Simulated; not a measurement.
# Y8Zn2Sr2, a composed functional: a self-consistent calculation at fixed positions

Program: an electronic-structure code (development build), plane waves with its own PAW datasets. The cell is disordered. It was generated, and needn't be a real material.

## Input

Lengths are in Å, energies in eV and positions fractional. Keys for the starting density, mixing and convergence are left out.

```yaml
crystal:
  lattice:
    - [6.388559, -0.766755, 0.071015]
    - [-0.36942, 6.984516, -0.489816]
    - [-0.933115, -0.666859, 7.643182]
  atoms:
    - { symbol: "Y", position: [0.688023, 0.996978, 0.352508] }
    - { symbol: "Y", position: [0.489737, 0.369978, 0.389077] }
    - { symbol: "Y", position: [0.755861, 0.740639, 0.645294] }
    - { symbol: "Y", position: [0.386744, 0.329467, 0.974364] }
    - { symbol: "Y", position: [0.284337, 0.681003, 0.212475] }
    - { symbol: "Y", position: [0.145604, 0.067568, 0.542801] }
    - { symbol: "Y", position: [0.26457, 0.667396, 0.60177] }
    - { symbol: "Y", position: [0.958787, 0.393306, 0.769013] }
    - { symbol: Zn, position: [0.703998, 0.964241, 0.993753] }
    - { symbol: Zn, position: [0.557526, 0.192641, 0.682412] }
    - { symbol: Sr, position: [0.862214, 0.357782, 0.153347] }
    - { symbol: Sr, position: [0.133646, 0.907442, 0.934115] }
kpoints:
  mp_grid: { grid: [3, 3, 3], shift: [0.5, 0.5, 0.0] }
magnetization:
  spin_polarized: false
scf:
  occupations: { method: fermi_dirac, width: 0.0898 }
  lower_state_search: "off"
hamiltonian:
  pseudopotentials: { kind: paw }
  xc: { exchange: r2scan, correlation: pbe }
basis:
  ecutwfc: 500
```

## Result

- Free energy: -44624.2357 eV per cell, -3718.6863 eV per atom (its zero depends on the PAW datasets)
- Energy extrapolated to zero smearing: -44624.0817 eV per cell
- Valence electrons: 132
- k-points at the start of the run: 14
- Spin: not polarised

Electrons near each atom are the smooth valence density's integral over a sphere (radii in Å: Y 1.40, Zn 1.40, Sr 1.40). The spheres may overlap, only waves up to 11 Å⁻¹ are summed, and the values aren't ionic charges.

| Atom | Electrons |
|---|---|
| Y 1 | 9.00 |
| Y 2 | 9.08 |
| Y 3 | 9.01 |
| Y 4 | 8.99 |
| Y 5 | 9.02 |
| Y 6 | 9.01 |
| Y 7 | 9.06 |
| Y 8 | 9.01 |
| Zn 9 | 11.23 |
| Zn 10 | 11.45 |
| Sr 11 | 8.21 |
| Sr 12 | 8.24 |

Long-wave Fourier components of the smooth valence density, as its integral over the cell times exp(-iG·r), in electrons:

| h k l | d, Å | Re | Im |
|---|---|---|---|
| 0 0 1 | 7.580 | -3.67 | 10.9 |
| 0 1 0 | 6.808 | 7.07 | -8.40 |
| 1 0 0 | 6.287 | -10.2 | 2.74 |
| 0 1 -1 | 5.553 | -0.50 | -4.99 |
| 1 0 -1 | 5.175 | 6.58 | -3.08 |
| 1 -1 0 | 5.129 | -8.46 | 3.04 |
| 0 1 1 | 4.687 | 4.82 | 0.71 |
| 1 0 1 | 4.562 | 5.70 | 9.37 |
| 1 -1 1 | 4.294 | 7.84 | 8.63 |
| 1 1 0 | 4.236 | 6.48 | 21.6 |
| 1 -1 -1 | 4.203 | -16.4 | 4.10 |
| 1 1 -1 | 4.041 | -4.16 | 13.8 |
| 0 0 2 | 3.790 | 4.34 | -10.1 |
| 0 1 -2 | 3.579 | 10.5 | -3.97 |

This state isn't known to be the ground state.
